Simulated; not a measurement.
# F8K2Au2, a composed functional: a self-consistent calculation at fixed positions

Program: an electronic-structure code (development build), plane waves with its own PAW datasets. The cell is strained, with displaced atoms. It was generated, and needn't be a real material.

## Input

Lengths are in Å, energies in eV and positions fractional. Keys for the starting density, mixing and convergence are left out.

```yaml
crystal:
  lattice:
    - [0.007795, 5.913485, 0.014728]
    - [5.828097, 0.007795, -0.004409]
    - [2.922135, 2.94665, -5.595123]
  atoms:
    - { symbol: F, position: [0.750078, 0.295511, 0.774497] }
    - { symbol: F, position: [0.294087, 0.443256, 0.755914] }
    - { symbol: F, position: [0.454662, 0.962479, 0.790254] }
    - { symbol: F, position: [0.948194, 0.764286, 0.783623] }
    - { symbol: F, position: [0.697168, 0.52614, 0.237228] }
    - { symbol: F, position: [0.215954, 0.716042, 0.221527] }
    - { symbol: F, position: [0.027796, 0.233007, 0.243491] }
    - { symbol: F, position: [0.540106, 0.056251, 0.249154] }
    - { symbol: K, position: [0.256213, 0.225551, 0.525071] }
    - { symbol: K, position: [0.746261, 0.754593, 0.510775] }
    - { symbol: Au, position: [0.516672, 0.985827, 0.995869] }
    - { symbol: Au, position: [0.015129, 0.490543, 0.012929] }
kpoints:
  mp_grid: { grid: [4, 4, 3], shift: [0.0, 0.5, 0.5] }
magnetization:
  spin_polarized: false
scf:
  occupations: { method: fermi_dirac }
  lower_state_search: "off"
hamiltonian:
  pseudopotentials: { kind: paw }
  xc: { exchange: r2scan, correlation: pbesol }
basis:
  ecutwfc: 500
```

## Result

- Free energy: -35934.7151 eV per cell, -2994.5596 eV per atom (its zero depends on the PAW datasets)
- Energy extrapolated to zero smearing: -35934.7151 eV per cell
- Valence electrons: 112
- k-points at the start of the run: 24
- Spin: not polarised

Electrons near each atom are the smooth valence density's integral over a sphere (radii in Å: F 0.96, K 1.40, Au 1.40). The spheres may overlap, only waves up to 11 Å⁻¹ are summed, and the values aren't ionic charges.

| Atom | Electrons |
|---|---|
| F 1 | 6.80 |
| F 2 | 6.73 |
| F 3 | 6.99 |
| F 4 | 6.78 |
| F 5 | 6.73 |
| F 6 | 6.76 |
| F 7 | 6.94 |
| F 8 | 6.74 |
| K 9 | 7.88 |
| K 10 | 7.86 |
| Au 11 | 18.96 |
| Au 12 | 18.73 |

Long-wave Fourier components of the smooth valence density, as its integral over the cell times exp(-iG·r), in electrons:

| h k l | d, Å | Re | Im |
|---|---|---|---|
| 0 0 1 | 5.600 | 23.8 | 0.39 |
| 1 0 0 | 5.240 | -2.96 | 0.95 |
| 1 0 1 | 5.219 | 0.79 | -2.56 |
| 0 1 1 | 5.173 | -1.02 | 3.47 |
| 0 1 0 | 5.167 | -0.82 | -1.25 |
| 1 1 1 | 4.156 | -29.0 | -1.29 |
| 1 -1 0 | 4.145 | -29.1 | 1.11 |
| 1 1 0 | 3.341 | -36.3 | 1.21 |
| 1 -1 -1 | 3.339 | -40.4 | -0.09 |
| 1 1 2 | 3.334 | -36.9 | -0.41 |
| 1 -1 1 | 3.325 | -35.3 | 7.33 |
| 1 0 -1 | 3.164 | 0.02 | 2.37 |
| 1 0 2 | 3.150 | -2.05 | -3.92 |
| 0 1 2 | 3.146 | 2.62 | 8.43 |

This state isn't known to be the ground state.
